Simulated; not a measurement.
# F6MgPd, PBE +U with spin-orbit coupling: a self-consistent calculation at fixed positions

Program: an electronic-structure code (development build), plane waves with its own PAW datasets. The cell is strained, with displaced atoms. It was generated, and needn't be a real material.

## Input

Lengths are in Å, energies in eV and positions fractional. Keys for the starting density, mixing and convergence are left out.

```yaml
crystal:
  lattice:
    - [2.429943, 4.211306, 0.03349]
    - [-2.407029, 4.198077, 0.05181]
    - [-0.024168, -2.758693, 4.321984]
  atoms:
    - { symbol: F, position: [0.25227, 0.616506, 0.781302] }
    - { symbol: F, position: [0.918939, 0.244888, 0.777172] }
    - { symbol: F, position: [0.635629, 0.905216, 0.774488] }
    - { symbol: F, position: [0.765901, 0.365725, 0.22122] }
    - { symbol: F, position: [0.097846, 0.75145, 0.228379] }
    - { symbol: F, position: [0.373728, 0.099675, 0.220252] }
    - { symbol: Mg, position: [0.492042, 0.504086, 0.504105] }
    - { symbol: Pd, position: [0.002942, 0.996921, 0.995697], spin: 1, spin_axis: [0.93542, 0.34057, 0.09484] }
kpoints:
  mp_grid: { grid: [5, 5, 4], shift: [0.5, 0.0, 0.5] }
magnetization:
  noncollinear: true
  spin_orbit: true
scf:
  occupations: { method: fermi_dirac }
hamiltonian:
  pseudopotentials: { kind: paw_fr }
  xc: pbe
  hubbard:
    sites: [{ species: Pd, l: d, u_eff: 2.7 }]
    projectors: all-electron-ortho-atomic
total_charge: -2
basis:
  ecutwfc: 420
```

## Result

- Free energy: -13727.8387 eV per cell, -1715.9798 eV per atom (its zero depends on the PAW datasets)
- Energy extrapolated to zero smearing: -13727.8386 eV per cell
- Valence electrons: 72
- k-points at the start of the run: 100
- Spin: spinor wavefunctions
- Total spin moment of the cell: about (1.9, 0.7, 0.2) μB

Electrons near each atom are the smooth valence density's integral over a sphere (radii in Å: F 0.96, Mg 1.40, Pd 1.40). The spheres may overlap, only waves up to 11 Å⁻¹ are summed, and the values aren't ionic charges. The spin moments are the program's own, under a smooth weight round each atom that overlaps its neighbours', so an atom can show some of a neighbour's spin and they needn't add up to the total.

| Atom | Electrons | Spin moment (x, y, z), μB |
|---|---|---|
| F 1 | 6.93 | 0.20, 0.07, 0.02 |
| F 2 | 6.94 | 0.21, 0.07, 0.02 |
| F 3 | 6.94 | 0.21, 0.08, 0.02 |
| F 4 | 6.94 | 0.21, 0.07, 0.02 |
| F 5 | 6.92 | 0.19, 0.07, 0.02 |
| F 6 | 6.92 | 0.19, 0.07, 0.02 |
| Mg 7 | 9.91 | 0.06, 0.02, 0.01 |
| Pd 8 | 20.31 | 1.23, 0.45, 0.12 |

Eigenvalues of the Hubbard occupation matrices (spin and orbital together):

- Pd 8 4d: 0.31 0.32 0.97 0.97 0.98 0.98 0.99 0.99 0.99 0.99

Long-wave Fourier components of the smooth valence density, as its integral over the cell times exp(-iG·r), in electrons:

| h k l | d, Å | Re | Im |
|---|---|---|---|
| 0 0 1 | 4.350 | 12.6 | 0.56 |
| 1 0 0 | 4.005 | 8.49 | -0.99 |
| 0 1 0 | 4.003 | 7.58 | -0.18 |
| 1 1 -1 | 3.978 | 7.73 | -0.49 |
| 1 1 0 | 3.567 | 23.5 | 0.44 |
| 1 0 -1 | 3.527 | 23.8 | -0.06 |
| 0 1 -1 | 3.495 | 23.7 | -0.27 |
| 0 1 1 | 2.594 | 14.2 | -0.33 |
| 1 0 1 | 2.581 | 14.3 | 0.00 |
| 1 1 -2 | 2.552 | 15.2 | -0.82 |
| 2 1 -1 | 2.431 | 1.41 | 1.32 |
| 1 2 -1 | 2.419 | 2.13 | 0.45 |
| 1 -1 0 | 2.418 | 2.68 | 1.26 |
| 1 1 1 | 2.238 | 2.08 | -0.08 |

This state isn't known to be the ground state.
